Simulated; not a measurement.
# Cr4As4, r2SCAN: a self-consistent calculation at fixed positions

Program: an electronic-structure code (development build), plane waves with its own PAW datasets. The cell matches entry 9008929 of the Crystallography Open Database, at 1.042 times its volume per atom.

## Input

Lengths are in Å, energies in eV and positions fractional. Keys for the starting density, mixing and convergence are left out.

```yaml
crystal:
  lattice:
    - [6.30891315, 0.0, 0.0]
    - [0.0, 5.82119421, 0.0]
    - [0.0, 0.0, 3.53469483]
  atoms:
    - { symbol: Cr, position: [0.19, 0.01, 0.25], spin: 3.0 }
    - { symbol: Cr, position: [0.81, 0.99, 0.75], spin: 3.0 }
    - { symbol: Cr, position: [0.69, 0.49, 0.75], spin: 3.0 }
    - { symbol: Cr, position: [0.31, 0.51, 0.25], spin: 3.0 }
    - { symbol: As, position: [0.58, 0.2, 0.25], spin: 0.0 }
    - { symbol: As, position: [0.42, 0.8, 0.75], spin: 0.0 }
    - { symbol: As, position: [0.08, 0.3, 0.75], spin: 0.0 }
    - { symbol: As, position: [0.92, 0.7, 0.25], spin: 0.0 }
kpoints:
  mp_grid: { grid: [3, 3, 5], shift: [0.5, 0.5, 0.0] }
magnetization:
  spin_polarized: true
scf:
  occupations: { method: fermi_dirac }
hamiltonian:
  pseudopotentials: { kind: paw }
  xc: r2scan
basis:
  ecutwfc: 500
```

## Result

- Free energy: -32991.6582 eV per cell, -4123.9573 eV per atom (its zero depends on the PAW datasets)
- Energy extrapolated to zero smearing: -32991.6139 eV per cell
- Valence electrons: 116
- k-points at the start of the run: 12
- Spin: collinear
- Total spin moment of the cell: about 11.8 μB

Electrons near each atom are the smooth valence density's integral over a sphere (radii in Å: Cr 1.40, As 1.40). The spheres may overlap, only waves up to 11 Å⁻¹ are summed, and the values aren't ionic charges. The spin moments are the program's own, from other spheres that don't overlap.

| Atom | Electrons | Spin moment, μB |
|---|---|---|
| Cr 1 | 13.37 | 2.96 |
| Cr 2 | 13.37 | 2.96 |
| Cr 3 | 13.37 | 2.96 |
| Cr 4 | 13.37 | 2.96 |
| As 5 | 14.33 | -0.24 |
| As 6 | 14.33 | -0.24 |
| As 7 | 14.33 | -0.24 |
| As 8 | 14.33 | -0.24 |

Long-wave Fourier components of the smooth valence density, as its integral over the cell times exp(-iG·r), in electrons:

| h k l | d, Å | Re | Im |
|---|---|---|---|
| 1 1 0 | 4.278 | 3.45 | 0.00 |
| 1 -1 0 | 4.278 | 3.45 | 0.00 |
| 2 0 0 | 3.155 | -6.00 | 0.00 |
| 1 0 1 | 3.084 | -15.8 | 0.00 |
| 1 0 -1 | 3.084 | 15.8 | 0.00 |
| 0 2 0 | 2.911 | 4.40 | 0.00 |
| 2 1 0 | 2.773 | -32.2 | 0.00 |
| 2 -1 0 | 2.773 | 32.2 | 0.00 |
| 1 1 1 | 2.725 | 30.6 | 0.00 |
| 1 1 -1 | 2.725 | -30.6 | 0.00 |
| 1 -1 1 | 2.725 | -30.6 | 0.00 |
| 1 -1 -1 | 2.725 | 30.6 | 0.00 |
| 1 2 0 | 2.643 | 6.40 | 0.00 |
| 1 -2 0 | 2.643 | -6.40 | 0.00 |

A later search on this cell and these settings reached a state 25 meV per atom lower, so the state above isn't the ground state.
